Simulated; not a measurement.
# Ca2CuO3, PBE +U: a self-consistent calculation at fixed positions

Program: an electronic-structure code (development build), plane waves with its own PAW datasets. The cell is strained, with displaced atoms. It was generated, and needn't be a real material.

## Input

Lengths are in Å, energies in eV and positions fractional. Keys for the starting density, mixing and convergence are left out.

```yaml
crystal:
  lattice:
    - [0.015997, 0.00719, 3.199122]
    - [0.00304, -3.691765, -0.008337]
    - [5.941064, 1.837365, -1.565354]
  atoms:
    - { symbol: Ca, position: [0.702899, 0.132665, 0.306611] }
    - { symbol: Ca, position: [0.366785, 0.860247, 0.669822] }
    - { symbol: Cu, position: [0.009459, 0.486341, 0.01378], spin: 1.0 }
    - { symbol: O, position: [0.891766, 0.277389, 0.662292] }
    - { symbol: O, position: [0.21978, 0.664459, 0.352212] }
    - { symbol: O, position: [0.987539, 0.027016, 0.966257] }
kpoints:
  mp_grid: { grid: [6, 5, 3], shift: [0.0, 0.5, 0.0] }
magnetization:
  spin_polarized: true
scf:
  occupations: { method: fermi_dirac }
  lower_state_search: "off"
hamiltonian:
  pseudopotentials: { kind: paw }
  xc: pbe
  hubbard:
    projectors: all-electron-ortho-atomic
    sites: [{ species: Cu, l: d, u_eff: 5.51 }]
basis:
  ecutwfc: 420
```

## Result

- Free energy: -11963.2544 eV per cell, -1993.8757 eV per atom (its zero depends on the PAW datasets)
- Valence electrons: 57
- Spin: collinear
- Total spin moment of the cell: about 0.9 μB

Electrons near each atom are the smooth valence density's integral over a sphere (radii in Å: Ca 1.40, Cu 1.40, O 0.95). The spheres may overlap, only waves up to 11 Å⁻¹ are summed, and the values aren't ionic charges. The spin moments are the program's own, from other spheres that don't overlap.

| Atom | Electrons | Spin moment, μB |
|---|---|---|
| Ca 1 | 8.76 | 0.01 |
| Ca 2 | 9.20 | 0.01 |
| Cu 3 | 19.65 | 0.47 |
| O 4 | 5.70 | 0.14 |
| O 5 | 5.75 | 0.11 |
| O 6 | 5.84 | 0.13 |

Eigenvalues of the Hubbard occupation matrices (spin up; spin down):

- Cu 3 3d: 0.97 0.99 0.99 1.00 1.00; 0.54 0.97 0.99 0.99 1.00

Long-wave Fourier components of the smooth valence density, as its integral over the cell times exp(-iG·r), in electrons:

| h k l | d, Å | Re | Im |
|---|---|---|---|
| 0 0 1 | 5.950 | 9.63 | -0.46 |
| 0 1 0 | 3.528 | -5.41 | -2.57 |
| 0 1 -1 | 3.524 | -10.9 | -6.12 |
| 1 0 0 | 3.097 | 18.1 | -0.92 |
| 1 0 -1 | 3.082 | 16.3 | 0.63 |
| 0 0 2 | 2.975 | 7.67 | -1.51 |
| 0 1 1 | 2.705 | -11.3 | 0.39 |
| 0 1 -2 | 2.700 | -11.9 | -2.34 |
| 1 0 1 | 2.502 | 19.0 | 0.83 |
| 1 0 -2 | 2.478 | 17.9 | -1.14 |
| 1 -1 0 | 2.423 | -24.5 | 8.80 |
| 1 1 -1 | 2.412 | -25.6 | 0.82 |
| 1 -1 1 | 2.249 | -1.59 | 2.01 |
| 1 1 0 | 2.242 | -1.72 | -1.91 |

This state isn't known to be the ground state.
